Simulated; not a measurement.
# Cu4CoSi9, PBE: a self-consistent calculation at fixed positions

Program: an electronic-structure code (development build), plane waves with its own PAW datasets. The cell is a known structure type with other elements put in, then strained and with its atoms displaced. It was generated, and needn't be a real material.

## Input

Lengths are in Å, energies in eV and positions fractional. Keys for the starting density, mixing and convergence are left out.

```yaml
crystal:
  lattice:
    - [-0.008975, 5.200426, -0.007658]
    - [5.581954, -2.609969, 0.017394]
    - [1.17646, 0.009541, -7.922784]
  atoms:
    - { symbol: Cu, position: [0.738611, 0.444509, 0.875694] }
    - { symbol: Cu, position: [0.282717, 0.557741, 0.142496] }
    - { symbol: Co, position: [0.055296, 0.052004, 0.007337] }
    - { symbol: Cu, position: [0.14765, 0.280395, 0.564984] }
    - { symbol: Cu, position: [0.853665, 0.722881, 0.436135] }
    - { symbol: Si, position: [0.420134, 0.822249, 0.704154] }
    - { symbol: Si, position: [0.564335, 0.157015, 0.322204] }
    - { symbol: Si, position: [0.075116, 0.589111, 0.654702] }
    - { symbol: Si, position: [0.452341, 0.377089, 0.366557] }
    - { symbol: Si, position: [0.372782, 0.177532, 0.778906] }
    - { symbol: Si, position: [0.194127, 0.834339, 0.253978] }
    - { symbol: Si, position: [0.61378, 0.694439, 0.9386] }
    - { symbol: Si, position: [0.918771, 0.322166, 0.084682] }
    - { symbol: Si, position: [0.705911, 0.981666, 0.524075] }
kpoints:
  mp_grid: { grid: [4, 3, 3], shift: [0.0, 0.5, 0.0] }
magnetization:
  spin_polarized: false
scf:
  occupations: { method: fermi_dirac }
  lower_state_search: "off"
hamiltonian:
  pseudopotentials: { kind: paw }
  xc: pbe
basis:
  ecutwfc: 420
```

## Result

- Free energy: -37332.6733 eV per cell, -2666.6195 eV per atom (its zero depends on the PAW datasets)
- Energy extrapolated to zero smearing: -37332.5416 eV per cell
- Valence electrons: 129
- k-points at the start of the run: 19
- Spin: not polarised

Electrons near each atom are the smooth valence density's integral over a sphere (radii in Å: Cu 1.40, Co 1.39, Si 1.40). The spheres may overlap, only waves up to 11 Å⁻¹ are summed, and the values aren't ionic charges.

| Atom | Electrons |
|---|---|
| Cu 1 | 19.28 |
| Cu 2 | 19.22 |
| Co 3 | 16.63 |
| Cu 4 | 19.02 |
| Cu 5 | 18.94 |
| Si 6 | 4.41 |
| Si 7 | 4.37 |
| Si 8 | 3.89 |
| Si 9 | 4.19 |
| Si 10 | 3.53 |
| Si 11 | 3.65 |
| Si 12 | 3.77 |
| Si 13 | 4.13 |
| Si 14 | 4.10 |

Long-wave Fourier components of the smooth valence density, as its integral over the cell times exp(-iG·r), in electrons:

| h k l | d, Å | Re | Im |
|---|---|---|---|
| 0 0 1 | 7.926 | 3.67 | -1.53 |
| 0 1 0 | 5.519 | -22.6 | -4.59 |
| 0 1 1 | 4.871 | 13.5 | -4.91 |
| 1 -1 0 | 4.711 | 25.2 | -0.14 |
| 1 0 0 | 4.697 | 23.9 | -5.76 |
| 0 1 -1 | 4.250 | -21.0 | -5.09 |
| 1 0 1 | 4.160 | -18.0 | -2.00 |
| 1 -1 -1 | 4.159 | -20.4 | 0.57 |
| 0 0 2 | 3.963 | 29.7 | -0.61 |
| 1 -1 1 | 3.949 | 2.71 | -2.46 |
| 1 0 -1 | 3.932 | 7.07 | -2.98 |
| 0 1 2 | 3.465 | 1.07 | -6.34 |
| 1 0 2 | 3.130 | -20.4 | -0.11 |
| 1 -1 -2 | 3.125 | -17.4 | -0.58 |

This state isn't known to be the ground state.
